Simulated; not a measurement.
# Ga6Ta2, PBE: a self-consistent calculation at fixed positions

Program: an electronic-structure code (development build), plane waves with its own PAW datasets. The cell is a crystal's, with a point defect. It was generated, and needn't be a real material.

## Input

Lengths are in Å, energies in eV and positions fractional. Keys for the starting density, mixing and convergence are left out.

```yaml
crystal:
  lattice:
    - [-1.931616, 5.759321, 4.417526]
    - [3.848131, -0.003503, -0.002002]
    - [1.924609, 1.919777, -4.420586]
  atoms:
    - { symbol: Ga, position: [0.985766, 0.949868, 0.990013] }
    - { symbol: Ta, position: [0.513839, 0.00304, 0.501993] }
    - { symbol: Ta, position: [0.357997, 0.221975, 0.885648] }
    - { symbol: Ga, position: [0.878614, 0.269876, 0.341416] }
    - { symbol: Ga, position: [0.124358, 0.764941, 0.618762] }
    - { symbol: Ga, position: [0.63366, 0.750977, 0.095262] }
    - { symbol: Ga, position: [0.292583, 0.550983, 0.2591] }
    - { symbol: Ga, position: [0.751412, 0.495802, 0.753068] }
kpoints:
  mp_grid: { grid: [3, 5, 4], shift: [0.0, 0.5, 0.0] }
magnetization:
  spin_polarized: false
scf:
  occupations: { method: fermi_dirac }
  lower_state_search: "off"
hamiltonian:
  pseudopotentials: { kind: paw }
  xc: pbe
basis:
  ecutwfc: 420
```

## Result

- Free energy: -42561.9421 eV per cell, -5320.2428 eV per atom (its zero depends on the PAW datasets)
- Energy extrapolated to zero smearing: -42561.8781 eV per cell
- Valence electrons: 104
- k-points at the start of the run: 31
- Spin: not polarised

Electrons near each atom are the smooth valence density's integral over a sphere (radii in Å: Ga 1.40, Ta 1.40). The spheres may overlap, only waves up to 11 Å⁻¹ are summed, and the values aren't ionic charges.

| Atom | Electrons |
|---|---|
| Ga 1 | 12.11 |
| Ta 2 | 11.35 |
| Ta 3 | 11.28 |
| Ga 4 | 12.11 |
| Ga 5 | 12.18 |
| Ga 6 | 12.27 |
| Ga 7 | 12.36 |
| Ga 8 | 12.30 |

Long-wave Fourier components of the smooth valence density, as its integral over the cell times exp(-iG·r), in electrons:

| h k l | d, Å | Re | Im |
|---|---|---|---|
| 1 0 0 | 7.041 | -0.37 | 2.40 |
| 0 0 1 | 4.676 | 3.19 | -0.80 |
| 1 0 -1 | 4.419 | 0.50 | 1.25 |
| 1 -1 -1 | 3.530 | -1.80 | -2.33 |
| 0 1 0 | 3.527 | -0.89 | 7.98 |
| 1 0 1 | 3.523 | -1.33 | 6.34 |
| 2 0 0 | 3.521 | -3.12 | 3.47 |
| 1 -1 0 | 3.379 | -0.49 | -2.23 |
| 0 1 1 | 3.375 | 1.87 | 6.14 |
| 2 0 -1 | 3.210 | -8.76 | 3.25 |
| 2 -1 -1 | 2.973 | 2.08 | -1.56 |
| 1 1 0 | 2.968 | 6.87 | -1.67 |
| 2 -1 0 | 2.720 | -0.22 | -5.13 |
| 1 1 1 | 2.716 | -2.47 | -4.41 |

This state isn't known to be the ground state.
